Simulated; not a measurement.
# La2Pt2K2O6, r2SCAN: a self-consistent calculation at fixed positions

Program: an electronic-structure code (development build), plane waves with its own PAW datasets. The cell is a known structure type with other elements put in, then strained and with its atoms displaced. It was generated, and needn't be a real material.

## Input

Lengths are in Å, energies in eV and positions fractional. Keys for the starting density, mixing and convergence are left out.

```yaml
crystal:
  lattice:
    - [-0.01732, 3.969649, -0.019357]
    - [6.5647, -2.014002, -0.046102]
    - [2.019957, 0.026096, -7.040322]
  atoms:
    - { symbol: La, position: [0.608823, 0.336488, 0.913284] }
    - { symbol: La, position: [0.372194, 0.673772, 0.091081] }
    - { symbol: Pt, position: [0.976417, 0.007773, 0.223263] }
    - { symbol: Pt, position: [0.056802, 0.03857, 0.754007] }
    - { symbol: K, position: [0.356053, 0.694464, 0.583521] }
    - { symbol: K, position: [0.641415, 0.293727, 0.432905] }
    - { symbol: O, position: [0.842349, 0.697371, 0.861815] }
    - { symbol: O, position: [0.205989, 0.277368, 0.164047] }
    - { symbol: O, position: [0.601872, 0.976173, 0.788131] }
    - { symbol: O, position: [0.427953, 0.012502, 0.20171] }
    - { symbol: O, position: [0.173683, 0.292577, 0.719127] }
    - { symbol: O, position: [0.853705, 0.727306, 0.25195] }
kpoints:
  mp_grid: { grid: [5, 3, 3], shift: [0.0, 0.0, 0.0] }
magnetization:
  spin_polarized: false
scf:
  occupations: { method: tetrahedron }
  lower_state_search: "off"
hamiltonian:
  pseudopotentials: { kind: paw }
  xc: r2scan
basis:
  ecutwfc: 500
```

## Result

- Free energy: -44100.2440 eV per cell, -3675.0203 eV per atom (its zero depends on the PAW datasets)
- Valence electrons: 112
- k-points at the start of the run: 23
- Spin: not polarised

Electrons near each atom are the smooth valence density's integral over a sphere (radii in Å: La 1.40, Pt 1.40, K 1.40, O 0.95). The spheres may overlap, only waves up to 11 Å⁻¹ are summed, and the values aren't ionic charges.

| Atom | Electrons |
|---|---|
| La 1 | 8.45 |
| La 2 | 8.33 |
| Pt 3 | 18.52 |
| Pt 4 | 18.62 |
| K 5 | 7.91 |
| K 6 | 7.93 |
| O 7 | 5.73 |
| O 8 | 5.96 |
| O 9 | 5.89 |
| O 10 | 5.87 |
| O 11 | 6.16 |
| O 12 | 5.91 |

Long-wave Fourier components of the smooth valence density, as its integral over the cell times exp(-iG·r), in electrons:

| h k l | d, Å | Re | Im |
|---|---|---|---|
| 0 0 1 | 7.023 | 12.8 | 0.16 |
| 0 1 0 | 6.286 | 24.6 | -4.09 |
| 0 1 1 | 5.529 | 6.57 | 0.03 |
| 0 1 -1 | 4.136 | -1.27 | 3.64 |
| 1 -1 0 | 3.797 | 23.4 | -0.04 |
| 1 0 0 | 3.773 | 10.0 | -3.42 |
| 0 1 2 | 3.521 | -27.7 | -1.02 |
| 0 0 2 | 3.511 | -33.4 | -5.93 |
| 1 0 1 | 3.463 | 4.67 | 0.43 |
| 1 -1 -1 | 3.452 | 10.3 | -1.69 |
| 1 -1 1 | 3.239 | 3.77 | -1.87 |
| 0 2 1 | 3.231 | 5.27 | -0.48 |
| 1 0 -1 | 3.200 | -0.52 | 1.10 |
| 0 2 0 | 3.143 | 0.58 | -6.31 |

This state isn't known to be the ground state.
